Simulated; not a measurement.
# Ni11Mo4Ir, PBE: a self-consistent calculation at fixed positions

Program: an electronic-structure code (development build), plane waves with its own PAW datasets. The cell is a crystal's, with a point defect. It was generated, and needn't be a real material.

## Input

Lengths are in Å, energies in eV and positions fractional. Keys for the starting density, mixing and convergence are left out.

```yaml
crystal:
  lattice:
    - [5.99886, -0.003575, -0.044599]
    - [-0.002347, 3.940515, -0.064589]
    - [-0.066965, -0.14774, 8.800817]
  atoms:
    - { symbol: Ni, position: [0.218, 0.250407, 0.050781] }
    - { symbol: Ni, position: [0.295871, 0.772466, 0.531748] }
    - { symbol: Ni, position: [0.724201, 0.247922, 0.466005] }
    - { symbol: Ni, position: [0.790978, 0.759185, 0.948206] }
    - { symbol: Ni, position: [0.957198, 0.239707, 0.847053] }
    - { symbol: Ni, position: [0.532965, 0.769861, 0.346946] }
    - { symbol: Ni, position: [0.463247, 0.240608, 0.643862] }
    - { symbol: Ni, position: [0.05336, 0.753741, 0.14889] }
    - { symbol: Mo, position: [0.29178, 0.254691, 0.333205] }
    - { symbol: Mo, position: [0.226889, 0.748012, 0.83356] }
    - { symbol: Mo, position: [0.775799, 0.240246, 0.156294] }
    - { symbol: Mo, position: [0.728121, 0.755983, 0.663004] }
    - { symbol: Ni, position: [0.511268, 0.245284, 0.888806] }
    - { symbol: Ni, position: [0.954594, 0.760523, 0.399579] }
    - { symbol: Ir, position: [0.032777, 0.258705, 0.612033] }
    - { symbol: Ni, position: [0.45707, 0.748146, 0.100501] }
kpoints:
  mp_grid: { grid: [3, 5, 2], shift: [0.5, 0.0, 0.0] }
magnetization:
  spin_polarized: false
scf:
  occupations: { method: fermi_dirac }
  lower_state_search: "off"
hamiltonian:
  pseudopotentials: { kind: paw }
  xc: pbe
basis:
  ecutwfc: 420
```

## Result

- Free energy: -95991.8265 eV per cell, -5999.4892 eV per atom (its zero depends on the PAW datasets)
- Energy extrapolated to zero smearing: -95991.4664 eV per cell
- Valence electrons: 271
- k-points at the start of the run: 16
- Spin: not polarised

Electrons near each atom are the smooth valence density's integral over a sphere (radii in Å: Ni 1.38, Mo 1.40, Ir 1.40). The spheres may overlap, only waves up to 11 Å⁻¹ are summed, and the values aren't ionic charges.

| Atom | Electrons |
|---|---|
| Ni 1 | 18.02 |
| Ni 2 | 18.14 |
| Ni 3 | 18.25 |
| Ni 4 | 17.92 |
| Ni 5 | 18.35 |
| Ni 6 | 18.15 |
| Ni 7 | 18.17 |
| Ni 8 | 17.94 |
| Mo 9 | 12.53 |
| Mo 10 | 12.50 |
| Mo 11 | 12.37 |
| Mo 12 | 12.64 |
| Ni 13 | 17.87 |
| Ni 14 | 17.80 |
| Ir 15 | 16.35 |
| Ni 16 | 17.86 |

Long-wave Fourier components of the smooth valence density, as its integral over the cell times exp(-iG·r), in electrons:

| h k l | d, Å | Re | Im |
|---|---|---|---|
| 0 0 1 | 8.796 | 0.19 | 0.76 |
| 1 0 0 | 5.998 | -3.94 | -2.51 |
| 1 0 -1 | 4.991 | 11.5 | -5.42 |
| 1 0 1 | 4.921 | 2.49 | -4.24 |
| 0 0 2 | 4.398 | 29.8 | 1.47 |
| 0 1 0 | 3.939 | 8.46 | 2.68 |
| 0 1 -1 | 3.640 | -37.6 | -1.66 |
| 1 0 -2 | 3.573 | 21.0 | -0.84 |
| 0 1 1 | 3.551 | 33.2 | -2.33 |
| 1 0 2 | 3.522 | -24.1 | 2.80 |
| 1 -1 0 | 3.295 | -2.49 | -2.21 |
| 1 1 0 | 3.290 | -0.70 | 4.29 |
| 1 1 -1 | 3.119 | -14.3 | 1.96 |
| 1 -1 1 | 3.105 | 24.6 | 5.54 |

This state isn't known to be the ground state.
